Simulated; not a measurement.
# Ca2Sb2Cu2, a composed functional: a self-consistent calculation at fixed positions

Program: an electronic-structure code (development build), plane waves with its own PAW datasets. The cell is strained, with displaced atoms. It was generated, and needn't be a real material.

## Input

Lengths are in Å, energies in eV and positions fractional. Keys for the starting density, mixing and convergence are left out.

```yaml
crystal:
  lattice:
    - [4.383723, -0.018157, 0.002444]
    - [-2.207586, 3.827892, 0.01883]
    - [0.004474, 0.042375, 7.997442]
  atoms:
    - { symbol: Ca, position: [0.007145, 0.00274, 0.002379] }
    - { symbol: Ca, position: [0.009521, 0.046029, 0.498571] }
    - { symbol: Sb, position: [0.289435, 0.651418, 0.746587] }
    - { symbol: Sb, position: [0.642593, 0.317035, 0.246349] }
    - { symbol: Cu, position: [0.326846, 0.677027, 0.264683], spin: 1.0 }
    - { symbol: Cu, position: [0.679563, 0.336124, 0.757828], spin: 1.0 }
kpoints:
  mp_grid: { grid: [3, 3, 1], shift: [0, 0, 0] }
magnetization:
  spin_polarized: true
scf:
  occupations: { method: fermi_dirac }
hamiltonian:
  pseudopotentials: { kind: paw }
  xc: { preset: r2scan0, exx: 0.081 }
basis:
  ecutwfc: 500
```

## Result

The hybrid ran on the mesh above. Its free energy and density were then corrected to a 5×5×3 mesh, by adding the change that an r2SCAN run showed between the two meshes.

- Free energy: -29906.9294 eV per cell, -4984.4882 eV per atom (its zero depends on the PAW datasets)
- Valence electrons: 88
- k-points at the start of the run: 5
- Spin: collinear, with every site's spin moment under 0.01 μB

Electrons near each atom are the smooth valence density's integral over a sphere (radii in Å: Ca 1.40, Sb 1.40, Cu 1.40). The spheres may overlap, only waves up to 11 Å⁻¹ are summed, and the values aren't ionic charges.

| Atom | Electrons |
|---|---|
| Ca 1 | 8.43 |
| Ca 2 | 8.44 |
| Sb 3 | 13.44 |
| Sb 4 | 13.42 |
| Cu 5 | 18.69 |
| Cu 6 | 18.73 |

Long-wave Fourier components of the smooth valence density, as the integral over the cell of the density times exp(-iG·r), in electrons:

| h k l | d, Å | Re | Im |
|---|---|---|---|
| 0 0 1 | 7.997 | -0.77 | -0.15 |
| 0 0 2 | 3.999 | -40.3 | 3.52 |
| 0 1 0 | 3.819 | -12.9 | -2.45 |
| 1 -1 0 | 3.816 | -17.0 | -0.41 |
| 1 0 0 | 3.788 | -10.3 | -2.44 |
| 0 1 1 | 3.460 | 10.3 | -3.67 |
| 1 -1 -1 | 3.449 | -8.25 | -2.22 |
| 1 -1 1 | 3.438 | 9.48 | -5.28 |
| 1 0 1 | 3.432 | -9.94 | 6.61 |
| 0 1 -1 | 3.432 | -9.32 | 2.36 |
| 1 0 -1 | 3.415 | 10.4 | -1.74 |
| 0 1 2 | 2.776 | 30.6 | -2.70 |
| 1 -1 -2 | 2.766 | 36.3 | 4.50 |
| 1 0 2 | 2.759 | 30.9 | -0.90 |

This state isn't known to be the ground state.
